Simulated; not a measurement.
# Cs2Ni2Cl6, r2SCAN: a self-consistent calculation at fixed positions

Program: an electronic-structure code (development build), plane waves with its own PAW datasets. The cell is a slab in vacuum. It was generated, and needn't be a real material.

## Input

Lengths are in Å, energies in eV and positions fractional. Keys for the starting density, mixing and convergence are left out.

```yaml
crystal:
  lattice:
    - [7.105531, 0.0, 0.0]
    - [0.105213, -5.924773, 0.0]
    - [0.0, 0.0, 15.473482]
  atoms:
    - { symbol: Cs, position: [0.298556, 0.256432, 0.330658] }
    - { symbol: Cs, position: [0.26543, 0.772672, 0.062204] }
    - { symbol: Ni, position: [0.773629, 0.998027, 0.200463] }
    - { symbol: Ni, position: [0.785352, 0.502204, 0.197427] }
    - { symbol: Cl, position: [0.99472, 0.762052, 0.264812] }
    - { symbol: Cl, position: [0.9986, 0.246531, 0.137029] }
    - { symbol: Cl, position: [0.745606, 0.740437, 0.073511] }
    - { symbol: Cl, position: [0.525153, 0.247709, 0.13898] }
    - { symbol: Cl, position: [0.561054, 0.751429, 0.258757] }
    - { symbol: Cl, position: [0.775456, 0.25544, 0.316513] }
kpoints:
  mp_grid: { grid: [3, 3, 1], shift: [0.5, 0.0, 0.0] }
magnetization:
  spin_polarized: false
scf:
  occupations: { method: fermi_dirac }
  lower_state_search: "off"
hamiltonian:
  pseudopotentials: { kind: paw }
  xc: r2scan
basis:
  ecutwfc: 500
```

## Result

- Free energy: -29576.0519 eV per cell, -2957.6052 eV per atom (its zero depends on the PAW datasets)
- Energy extrapolated to zero smearing: -29575.8453 eV per cell
- Valence electrons: 96
- k-points at the start of the run: 5
- Spin: not polarised

Electrons near each atom are the smooth valence density's integral over a sphere (radii in Å: Cs 1.40, Ni 1.38, Cl 1.28). The spheres may overlap, only waves up to 11 Å⁻¹ are summed, and the values aren't ionic charges.

| Atom | Electrons |
|---|---|
| Cs 1 | 6.68 |
| Cs 2 | 6.68 |
| Ni 3 | 17.47 |
| Ni 4 | 17.45 |
| Cl 5 | 6.26 |
| Cl 6 | 6.25 |
| Cl 7 | 6.23 |
| Cl 8 | 6.22 |
| Cl 9 | 6.27 |
| Cl 10 | 6.26 |

Long-wave Fourier components of the smooth valence density, as its integral over the cell times exp(-iG·r), in electrons:

| h k l | d, Å | Re | Im |
|---|---|---|---|
| 0 0 1 | 15.473 | 26.2 | -78.0 |
| 0 0 2 | 7.737 | -41.1 | -30.5 |
| 1 0 0 | 7.104 | 4.77 | 35.6 |
| 1 0 1 | 6.456 | 35.9 | 5.74 |
| 1 0 -1 | 6.456 | -32.7 | 15.8 |
| 0 1 0 | 5.925 | 0.81 | 0.32 |
| 0 1 1 | 5.533 | -2.19 | 7.38 |
| 0 1 -1 | 5.533 | 3.18 | 8.45 |
| 1 0 2 | 5.233 | 15.3 | -32.5 |
| 1 0 -2 | 5.233 | -25.5 | -25.6 |
| 0 0 3 | 5.158 | -18.7 | 14.4 |
| 0 1 2 | 4.704 | 4.56 | 4.16 |
| 0 1 -2 | 4.704 | -5.05 | 4.67 |
| 1 1 0 | 4.590 | -2.34 | -0.26 |

This state isn't known to be the ground state.
